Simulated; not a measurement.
# Tb2Au5Si6, a composed functional: a self-consistent calculation at fixed positions

Program: an electronic-structure code (development build), plane waves with its own PAW datasets. The cell is a crystal's, with a point defect. It was generated, and needn't be a real material.

## Input

Lengths are in Å, energies in eV and positions fractional. Keys for the starting density, mixing and convergence are left out.

```yaml
crystal:
  lattice:
    - [4.021006, 0.031415, 0.027018]
    - [1.946436, -8.328172, 0.035535]
    - [-0.04988, 0.01994, -7.343789]
  atoms:
    - { symbol: Tb, position: [0.006353, 0.988082, 0.760858] }
    - { symbol: Tb, position: [0.003384, 0.017499, 0.257532] }
    - { symbol: Au, position: [0.818338, 0.327298, 0.970287] }
    - { symbol: Au, position: [0.81963, 0.332588, 0.565392] }
    - { symbol: Au, position: [0.145075, 0.681329, 0.041224] }
    - { symbol: Au, position: [0.677515, 0.647795, 0.764284] }
    - { symbol: Au, position: [0.338084, 0.305079, 0.267044] }
    - { symbol: Si, position: [0.418143, 0.152046, 0.960596] }
    - { symbol: Si, position: [0.618003, 0.837409, 0.471231] }
    - { symbol: Si, position: [0.592859, 0.850173, 0.042036] }
    - { symbol: Si, position: [0.431251, 0.128966, 0.530518] }
    - { symbol: Si, position: [0.268192, 0.465378, 0.782593] }
    - { symbol: Si, position: [0.739819, 0.520046, 0.257842] }
kpoints:
  mp_grid: { grid: [5, 2, 3], shift: [0.5, 0.0, 0.0] }
magnetization:
  spin_polarized: false
scf:
  occupations: { method: fermi_dirac, width: 0.1161 }
  lower_state_search: "off"
hamiltonian:
  pseudopotentials: { kind: paw }
  xc: { exchange: pbe, correlation: lda }
basis:
  ecutwfc: 420
```

## Result

- Free energy: -90139.2078 eV per cell, -6933.7852 eV per atom (its zero depends on the PAW datasets)
- Energy extrapolated to zero smearing: -90138.5327 eV per cell
- Valence electrons: 157
- k-points at the start of the run: 16
- Spin: not polarised

Electrons near each atom are the smooth valence density's integral over a sphere (radii in Å: Tb 1.40, Au 1.40, Si 1.40). The spheres may overlap, only waves up to 11 Å⁻¹ are summed, and the values aren't ionic charges.

| Atom | Electrons |
|---|---|
| Tb 1 | 17.01 |
| Tb 2 | 17.01 |
| Au 3 | 18.09 |
| Au 4 | 17.93 |
| Au 5 | 18.06 |
| Au 6 | 18.00 |
| Au 7 | 18.05 |
| Si 8 | 3.59 |
| Si 9 | 3.18 |
| Si 10 | 3.57 |
| Si 11 | 3.57 |
| Si 12 | 3.36 |
| Si 13 | 3.08 |

Long-wave Fourier components of the smooth valence density, as its integral over the cell times exp(-iG·r), in electrons:

| h k l | d, Å | Re | Im |
|---|---|---|---|
| 0 1 0 | 8.343 | -4.68 | -17.9 |
| 0 0 1 | 7.343 | 18.3 | 5.62 |
| 0 1 -1 | 5.527 | 8.97 | 22.4 |
| 0 1 1 | 5.497 | -23.3 | 8.61 |
| 0 2 0 | 4.171 | -10.9 | 7.91 |
| 1 0 0 | 3.922 | 27.8 | 14.9 |
| 1 1 0 | 3.895 | 28.1 | -12.7 |
| 0 0 2 | 3.672 | -16.4 | -2.60 |
| 0 2 -1 | 3.636 | -16.4 | -15.9 |
| 0 2 1 | 3.619 | -0.95 | -6.27 |
| 1 0 -1 | 3.477 | 37.1 | -9.79 |
| 1 1 -1 | 3.462 | -18.0 | 3.98 |
| 1 0 1 | 3.443 | -20.1 | -5.47 |
| 1 1 1 | 3.420 | 32.7 | 14.2 |

This state isn't known to be the ground state.
